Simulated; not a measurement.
# K4N5Cs2Fe2, PBE: a self-consistent calculation at fixed positions

Program: an electronic-structure code (development build), plane waves with its own PAW datasets. The cell is a known structure type with other elements put in, then strained and with its atoms displaced. It was generated, and needn't be a real material.

## Input

Lengths are in Å, energies in eV and positions fractional. Keys for the starting density, mixing and convergence are left out.

```yaml
crystal:
  lattice:
    - [3.567257, 5.814815, 0.052701]
    - [3.442181, -5.737099, -0.140814]
    - [0.300052, -0.116513, -7.016899]
  atoms:
    - { symbol: K, position: [0.777034, 0.217937, 0.005747] }
    - { symbol: K, position: [0.225145, 0.793233, 0.0018] }
    - { symbol: "N", position: [0.597753, 0.874183, 0.790245] }
    - { symbol: "N", position: [0.138452, 0.41386, 0.240287] }
    - { symbol: "N", position: [0.438758, 0.144977, 0.210723] }
    - { symbol: "N", position: [0.878636, 0.558005, 0.766533] }
    - { symbol: Cs, position: [0.343366, 0.327265, 0.795572] }
    - { symbol: Cs, position: [0.673213, 0.693835, 0.183789] }
    - { symbol: Fe, position: [0.181409, 0.181125, 0.324929] }
    - { symbol: Fe, position: [0.791847, 0.779481, 0.682335] }
    - { symbol: "N", position: [0.999606, 0.023364, 0.49197] }
    - { symbol: K, position: [0.238698, 0.742435, 0.48243] }
    - { symbol: K, position: [0.734085, 0.211338, 0.508542] }
kpoints:
  mp_grid: { grid: [3, 3, 3], shift: [0.0, 0.5, 0.0] }
magnetization:
  spin_polarized: false
scf:
  occupations: { method: fermi_dirac }
  lower_state_search: "off"
hamiltonian:
  pseudopotentials: { kind: paw }
  xc: pbe
basis:
  ecutwfc: 420
```

## Result

- Free energy: -28370.7302 eV per cell, -2182.3639 eV per atom (its zero depends on the PAW datasets)
- Energy extrapolated to zero smearing: -28370.6053 eV per cell
- Valence electrons: 111
- k-points at the start of the run: 14
- Spin: not polarised

Electrons near each atom are the smooth valence density's integral over a sphere (radii in Å: K 1.40, N 1.02, Cs 1.40, Fe 1.40). The spheres may overlap, only waves up to 11 Å⁻¹ are summed, and the values aren't ionic charges.

| Atom | Electrons |
|---|---|
| K 1 | 7.97 |
| K 2 | 7.92 |
| N 3 | 4.60 |
| N 4 | 4.65 |
| N 5 | 4.54 |
| N 6 | 4.59 |
| Cs 7 | 6.72 |
| Cs 8 | 6.72 |
| Fe 9 | 16.83 |
| Fe 10 | 16.03 |
| N 11 | 4.89 |
| K 12 | 7.89 |
| K 13 | 7.91 |

Long-wave Fourier components of the smooth valence density, as its integral over the cell times exp(-iG·r), in electrons:

| h k l | d, Å | Re | Im |
|---|---|---|---|
| 0 0 1 | 7.010 | -9.50 | -0.50 |
| 1 0 0 | 6.048 | 8.14 | 1.83 |
| 0 1 0 | 5.923 | 10.7 | -0.31 |
| 1 -1 0 | 5.772 | 13.0 | 0.69 |
| 0 1 1 | 4.676 | -30.2 | -2.60 |
| 1 0 1 | 4.649 | -35.0 | -0.76 |
| 1 -1 -1 | 4.532 | -14.2 | -1.55 |
| 1 0 -1 | 4.512 | 16.6 | 2.99 |
| 0 1 -1 | 4.386 | 16.8 | 4.66 |
| 1 -1 1 | 4.383 | -10.1 | -1.05 |
| 0 0 2 | 3.505 | -9.00 | 0.76 |
| 1 1 0 | 3.499 | -11.5 | -0.90 |
| 2 -1 0 | 3.406 | 3.05 | 0.64 |
| 1 -2 0 | 3.339 | 2.53 | 0.08 |

This state isn't known to be the ground state.
